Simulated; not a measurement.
# K4P4Na2In2, PBE: a self-consistent calculation at fixed positions

Program: an electronic-structure code (development build), plane waves with its own PAW datasets. The cell is strained, with displaced atoms. It was generated, and needn't be a real material.

## Input

Lengths are in Å, energies in eV and positions fractional. Keys for the starting density, mixing and convergence are left out.

```yaml
crystal:
  lattice:
    - [-0.037016, 0.165098, 6.47209]
    - [6.63048, 0.061961, -0.037136]
    - [3.403156, 7.605566, -3.069069]
  atoms:
    - { symbol: K, position: [0.806881, 0.423811, 0.642168] }
    - { symbol: K, position: [0.18622, 0.578921, 0.351504] }
    - { symbol: K, position: [0.687971, 0.078646, 0.365041] }
    - { symbol: K, position: [0.329046, 0.906684, 0.632306] }
    - { symbol: P, position: [0.602444, 0.629869, 0.189993] }
    - { symbol: P, position: [0.390804, 0.381764, 0.806662] }
    - { symbol: P, position: [0.894575, 0.80352, 0.802598] }
    - { symbol: P, position: [0.089332, 0.168711, 0.216499] }
    - { symbol: Na, position: [0.249804, 0.014816, 0.994429] }
    - { symbol: Na, position: [0.740187, 0.986851, 0.003194] }
    - { symbol: In, position: [0.729161, 0.47016, 0.007511] }
    - { symbol: In, position: [0.25426, 0.485498, 0.004998] }
kpoints:
  mp_grid: { grid: [3, 3, 3], shift: [0.5, 0.5, 0.0] }
magnetization:
  spin_polarized: false
scf:
  occupations: { method: fermi_dirac }
  lower_state_search: "off"
hamiltonian:
  pseudopotentials: { kind: paw }
  xc: pbe
basis:
  ecutwfc: 420
```

## Result

- Free energy: -23347.1452 eV per cell, -1945.5954 eV per atom (its zero depends on the PAW datasets)
- Energy extrapolated to zero smearing: -23347.1450 eV per cell
- Valence electrons: 100
- k-points at the start of the run: 14
- Spin: not polarised

Electrons near each atom are the smooth valence density's integral over a sphere (radii in Å: K 1.40, P 1.39, Na 1.40, In 1.40). The spheres may overlap, only waves up to 11 Å⁻¹ are summed, and the values aren't ionic charges.

| Atom | Electrons |
|---|---|
| K 1 | 7.84 |
| K 2 | 7.84 |
| K 3 | 7.85 |
| K 4 | 7.85 |
| P 5 | 4.42 |
| P 6 | 4.50 |
| P 7 | 4.34 |
| P 8 | 4.37 |
| Na 9 | 8.36 |
| Na 10 | 8.39 |
| In 11 | 11.54 |
| In 12 | 11.51 |

Long-wave Fourier components of the smooth valence density, as its integral over the cell times exp(-iG·r), in electrons:

| h k l | d, Å | Re | Im |
|---|---|---|---|
| 0 0 1 | 7.649 | 25.5 | -1.19 |
| 0 1 1 | 6.125 | -9.59 | -3.01 |
| 1 0 0 | 6.065 | -2.80 | 0.58 |
| 0 1 0 | 6.041 | -8.58 | -1.88 |
| 1 0 -1 | 5.852 | -1.72 | 0.78 |
| 1 -1 -1 | 4.657 | 2.41 | -0.19 |
| 1 1 0 | 4.601 | 3.05 | 0.25 |
| 1 0 1 | 4.105 | -1.71 | -1.01 |
| 0 1 2 | 4.079 | -0.12 | -0.72 |
| 1 1 1 | 4.030 | 6.87 | 0.14 |
| 1 -1 0 | 4.018 | -7.14 | 0.85 |
| 0 1 -1 | 4.005 | -3.15 | -2.52 |
| 1 -1 -2 | 3.938 | 8.13 | -1.69 |
| 1 0 -2 | 3.910 | -4.90 | -1.21 |

This state isn't known to be the ground state.
